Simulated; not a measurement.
# Sr2Ti2O6, PBE +U: a self-consistent calculation at fixed positions

Program: an electronic-structure code (development build), plane waves with its own PAW datasets. The cell matches entry 1512124 of the Crystallography Open Database, at 0.991 times its volume per atom.

## Input

Lengths are in Å, energies in eV and positions fractional. Keys for the starting density, mixing and convergence are left out.

```yaml
crystal:
  lattice:
    - [3.88774792, 3.88774792, 0.0]
    - [3.88774792, -3.88774792, 0.0]
    - [0.0, 0.0, 3.88774792]
  atoms:
    - { symbol: Sr, position: [0.0, 0.5, 0.5] }
    - { symbol: Sr, position: [0.5, 0.0, 0.5] }
    - { symbol: Ti, position: [0.0, 0.0, 0.0] }
    - { symbol: Ti, position: [0.5, 0.5, 0.0] }
    - { symbol: O, position: [0.25, 0.25, 0.0] }
    - { symbol: O, position: [0.75, 0.75, 0.0] }
    - { symbol: O, position: [0.25, 0.75, 0.0] }
    - { symbol: O, position: [0.75, 0.25, 0.0] }
    - { symbol: O, position: [0.0, 0.0, 0.5] }
    - { symbol: O, position: [0.5, 0.5, 0.5] }
kpoints:
  mp_grid: { grid: [4, 4, 5], shift: [0.5, 0.5, 0.5] }
magnetization:
  spin_polarized: true
scf:
  occupations: { method: fermi_dirac }
hamiltonian:
  pseudopotentials: { kind: paw }
  xc: pbe
  hubbard: { projectors: atomic, sites: [{ species: Ti, l: d, u_eff: 2.32 }] }
basis:
  ecutwfc: 420
```

## Result

- Free energy: -15503.5368 eV per cell, -1550.3537 eV per atom (its zero depends on the PAW datasets)
- Energy extrapolated to zero smearing: -15503.5368 eV per cell
- Valence electrons: 80
- k-points at the start of the run: 9
- Spin: collinear, with every site's spin moment under 0.01 μB

Electrons near each atom are the smooth valence density's integral over a sphere (radii in Å: Sr 1.40, Ti 1.40, O 0.95). The spheres may overlap, only waves up to 11 Å⁻¹ are summed, and the values aren't ionic charges.

| Atom | Electrons |
|---|---|
| Sr 1 | 8.07 |
| Sr 2 | 8.07 |
| Ti 3 | 12.13 |
| Ti 4 | 12.13 |
| O 5 | 5.76 |
| O 6 | 5.76 |
| O 7 | 5.76 |
| O 8 | 5.76 |
| O 9 | 5.76 |
| O 10 | 5.76 |

Long-wave Fourier components of the smooth valence density, as its integral over the cell times exp(-iG·r), in electrons:

| h k l | d, Å | Re | Im |
|---|---|---|---|
| 1 1 0 | 3.888 | 15.2 | 0.00 |
| 0 0 1 | 3.888 | 15.2 | 0.00 |
| 1 -1 0 | 3.888 | 15.2 | 0.00 |
| 2 0 0 | 2.749 | 13.1 | 0.00 |
| 0 2 0 | 2.749 | 13.1 | 0.00 |
| 1 1 1 | 2.749 | 13.1 | 0.00 |
| 1 1 -1 | 2.749 | 13.1 | 0.00 |
| 1 -1 1 | 2.749 | 13.1 | 0.00 |
| 1 -1 -1 | 2.749 | 13.1 | 0.00 |
| 0 2 1 | 2.245 | -16.2 | 0.00 |
| 0 2 -1 | 2.245 | -16.2 | 0.00 |
| 2 0 1 | 2.245 | -16.2 | 0.00 |
| 2 0 -1 | 2.245 | -16.2 | 0.00 |
| 2 2 0 | 1.944 | 31.0 | 0.00 |

This state isn't known to be the ground state.
